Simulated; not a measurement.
# Ti2O6C2H4, a composed functional: a self-consistent calculation at fixed positions

Program: an electronic-structure code (development build), plane waves with its own PAW datasets. The cell is a known structure type with other elements put in, at an estimated volume. It was generated, and needn't be a real material.

## Input

Lengths are in Å, energies in eV and positions fractional. Keys for the starting density, mixing and convergence are left out.

```yaml
crystal:
  lattice:
    - [3.26622482, 0.0, 0.0]
    - [0.0, 5.9547883, 0.0]
    - [-1.4864159, 0.0, 7.1119542]
  atoms:
    - { symbol: Ti, position: [0.5, 0.5, 0.5] }
    - { symbol: Ti, position: [0.5, 0.0, 0.5] }
    - { symbol: O, position: [0.106, 0.75, 0.4409] }
    - { symbol: O, position: [0.894, 0.25, 0.5591] }
    - { symbol: O, position: [0.4246, 0.4397, 0.2293] }
    - { symbol: O, position: [0.5754, 0.9397, 0.7707] }
    - { symbol: O, position: [0.5754, 0.5603, 0.7707] }
    - { symbol: O, position: [0.4246, 0.0603, 0.2293] }
    - { symbol: C, position: [0.4161, 0.25, 0.1517] }
    - { symbol: C, position: [0.5839, 0.75, 0.8483] }
    - { symbol: H, position: [0.399762, 0.25, 0.002705] }
    - { symbol: H, position: [0.600238, 0.75, 0.997295] }
    - { symbol: H, position: [0.048, 0.75, 0.317] }
    - { symbol: H, position: [0.952, 0.25, 0.683] }
kpoints:
  mp_grid: { grid: [6, 3, 3], shift: [0.0, 0.0, 0.5] }
magnetization:
  spin_polarized: false
scf:
  occupations: { method: gaussian, width: 0.0535 }
  lower_state_search: "off"
hamiltonian:
  pseudopotentials: { kind: paw }
  xc: { exchange: { pbe: 0.67, b88: 0.33 }, correlation: pbe }
basis:
  ecutwfc: 420
```

## Result

- Free energy: -8975.9973 eV per cell, -641.1427 eV per atom (its zero depends on the PAW datasets)
- Energy extrapolated to zero smearing: -8975.9870 eV per cell
- Valence electrons: 72
- k-points at the start of the run: 20
- Spin: not polarised

Electrons near each atom are the smooth valence density's integral over a sphere (radii in Å: Ti 1.40, O 0.95, C 1.06, H 0.66). The spheres may overlap, only waves up to 11 Å⁻¹ are summed, and the values aren't ionic charges.

| Atom | Electrons |
|---|---|
| Ti 1 | 11.67 |
| Ti 2 | 11.67 |
| O 3 | 6.04 |
| O 4 | 6.04 |
| O 5 | 6.01 |
| O 6 | 6.01 |
| O 7 | 6.01 |
| O 8 | 6.01 |
| C 9 | 5.62 |
| C 10 | 5.62 |
| H 11 | 0.91 |
| H 12 | 0.91 |
| H 13 | 1.31 |
| H 14 | 1.31 |

Long-wave Fourier components of the smooth valence density, as its integral over the cell times exp(-iG·r), in electrons:

| h k l | d, Å | Re | Im |
|---|---|---|---|
| 0 0 1 | 7.112 | -23.8 | 0.00 |
| 0 1 1 | 4.566 | -7.52 | 0.00 |
| 0 1 -1 | 4.566 | 7.52 | 0.00 |
| 0 0 2 | 3.556 | 4.13 | 0.00 |
| 1 0 0 | 3.197 | -28.6 | 0.00 |
| 1 0 -1 | 3.168 | 15.2 | 0.00 |
| 0 1 2 | 3.053 | -12.8 | 0.00 |
| 0 1 -2 | 3.053 | 12.8 | 0.00 |
| 0 2 0 | 2.977 | 12.1 | 0.00 |
| 1 1 0 | 2.817 | -0.05 | 0.00 |
| 1 -1 0 | 2.817 | 0.05 | 0.00 |
| 1 1 -1 | 2.797 | -18.9 | 0.00 |
| 1 -1 -1 | 2.797 | 18.9 | 0.00 |
| 0 2 1 | 2.746 | -7.18 | 0.00 |

This state isn't known to be the ground state.
